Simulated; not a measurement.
# CaSe, r2SCAN: a self-consistent calculation at fixed positions

Program: an electronic-structure code (development build), plane waves with its own PAW datasets. The cell is a known structure type with other elements put in, then strained and with its atoms displaced. It was generated, and needn't be a real material.

## Input

Lengths are in Å, energies in eV and positions fractional. Keys for the starting density, mixing and convergence are left out.

```yaml
crystal:
  lattice:
    - [0.000365, 2.990749, 2.969185]
    - [2.994014, -0.016817, 2.986367]
    - [2.967439, 2.981357, 0.009757]
  atoms:
    - { symbol: Ca, position: [0.983241, 0.988917, 0.01344] }
    - { symbol: Se, position: [0.508481, 0.516262, 0.47027] }
kpoints:
  mp_grid: { grid: [5, 5, 5], shift: [0.0, 0.0, 0.5] }
magnetization:
  spin_polarized: false
scf:
  occupations: { method: fermi_dirac }
  lower_state_search: "off"
hamiltonian:
  pseudopotentials: { kind: paw }
  xc: r2scan
basis:
  ecutwfc: 500
```

## Result

- Free energy: -7304.4000 eV per cell, -3652.2000 eV per atom (its zero depends on the PAW datasets)
- Energy extrapolated to zero smearing: -7304.4000 eV per cell
- Valence electrons: 26
- k-points at the start of the run: 63
- Spin: not polarised

Electrons near each atom are the smooth valence density's integral over a sphere (radii in Å: Ca 1.40, Se 1.40). The spheres may overlap, only waves up to 11 Å⁻¹ are summed, and the values aren't ionic charges.

| Atom | Electrons |
|---|---|
| Ca 1 | 8.39 |
| Se 2 | 15.21 |

Long-wave Fourier components of the smooth valence density, as its integral over the cell times exp(-iG·r), in electrons:

| h k l | d, Å | Re | Im |
|---|---|---|---|
| 0 1 0 | 3.467 | -5.71 | 1.67 |
| 1 1 1 | 3.442 | -5.76 | 0.19 |
| 1 0 0 | 3.441 | -5.75 | 1.30 |
| 0 0 1 | 3.426 | -5.53 | -2.75 |
| 1 0 1 | 2.994 | 16.4 | 1.58 |
| 0 1 1 | 2.980 | 16.4 | 0.84 |
| 1 1 0 | 2.973 | 16.2 | -0.73 |
| 1 -1 0 | 2.122 | 12.1 | 0.54 |
| 1 2 1 | 2.114 | 12.0 | 0.04 |
| 0 1 -1 | 2.112 | 11.6 | -1.73 |
| 2 1 1 | 2.107 | 11.9 | 0.57 |
| 1 1 2 | 2.103 | 11.8 | 1.78 |
| 1 0 -1 | 2.095 | 11.6 | -1.21 |
| 1 -1 1 | 1.811 | -3.68 | -1.77 |

This state isn't known to be the ground state.
